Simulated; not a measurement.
# F5PTiRb2K, PBE: a self-consistent calculation at fixed positions

Program: an electronic-structure code (development build), plane waves with its own PAW datasets. The cell is a crystal's, with a point defect. It was generated, and needn't be a real material.

## Input

Lengths are in Å, energies in eV and positions fractional. Keys for the starting density, mixing and convergence are left out.

```yaml
crystal:
  lattice:
    - [0.024519, 4.396188, 4.572778]
    - [4.786846, -0.205328, 4.802625]
    - [4.594675, 4.433863, -0.013156]
  atoms:
    - { symbol: F, position: [0.782642, 0.220757, 0.225122] }
    - { symbol: F, position: [0.232899, 0.778347, 0.212082] }
    - { symbol: P, position: [0.230783, 0.783983, 0.768596] }
    - { symbol: F, position: [0.793124, 0.225245, 0.772993] }
    - { symbol: F, position: [0.219492, 0.199368, 0.779607] }
    - { symbol: F, position: [0.781199, 0.783198, 0.242537] }
    - { symbol: Ti, position: [0.008218, 0.982394, 0.008259] }
    - { symbol: Rb, position: [0.256792, 0.260863, 0.240705] }
    - { symbol: Rb, position: [0.750215, 0.739816, 0.748779] }
    - { symbol: K, position: [0.479068, 0.489757, 0.526527] }
kpoints:
  mp_grid: { grid: [4, 3, 4], shift: [0.5, 0.0, 0.0] }
magnetization:
  spin_polarized: false
scf:
  occupations: { method: fermi_dirac }
  lower_state_search: "off"
hamiltonian:
  pseudopotentials: { kind: paw }
  xc: pbe
basis:
  ecutwfc: 420
```

## Result

- Free energy: -15378.4956 eV per cell, -1537.8496 eV per atom (its zero depends on the PAW datasets)
- Energy extrapolated to zero smearing: -15378.3988 eV per cell
- Valence electrons: 79
- k-points at the start of the run: 24
- Spin: not polarised

Electrons near each atom are the smooth valence density's integral over a sphere (radii in Å: F 0.96, P 1.39, Ti 1.40, Rb 1.40, K 1.40). The spheres may overlap, only waves up to 11 Å⁻¹ are summed, and the values aren't ionic charges.

| Atom | Electrons |
|---|---|
| F 1 | 6.68 |
| F 2 | 6.70 |
| P 3 | 4.76 |
| F 4 | 6.68 |
| F 5 | 6.69 |
| F 6 | 6.68 |
| Ti 7 | 11.62 |
| Rb 8 | 7.45 |
| Rb 9 | 7.46 |
| K 10 | 7.98 |

Long-wave Fourier components of the smooth valence density, as its integral over the cell times exp(-iG·r), in electrons:

| h k l | d, Å | Re | Im |
|---|---|---|---|
| 0 1 0 | 5.585 | 9.33 | -1.99 |
| 0 0 1 | 5.289 | 8.46 | -2.03 |
| 1 1 1 | 5.260 | 12.2 | -3.17 |
| 1 0 0 | 5.231 | 9.11 | 1.14 |
| 1 1 0 | 4.686 | 14.7 | -0.11 |
| 0 1 1 | 4.673 | 19.7 | -1.23 |
| 1 0 1 | 4.511 | 14.2 | -2.11 |
| 1 2 1 | 3.385 | 17.1 | -0.33 |
| 0 1 -1 | 3.337 | 8.97 | 1.45 |
| 1 -1 0 | 3.303 | 15.6 | 0.41 |
| 1 0 -1 | 3.237 | 14.9 | 0.27 |
| 1 1 2 | 3.191 | 14.9 | -2.50 |
| 2 1 1 | 3.169 | 9.30 | 1.35 |
| 1 2 0 | 2.903 | -0.79 | -4.75 |

This state isn't known to be the ground state.
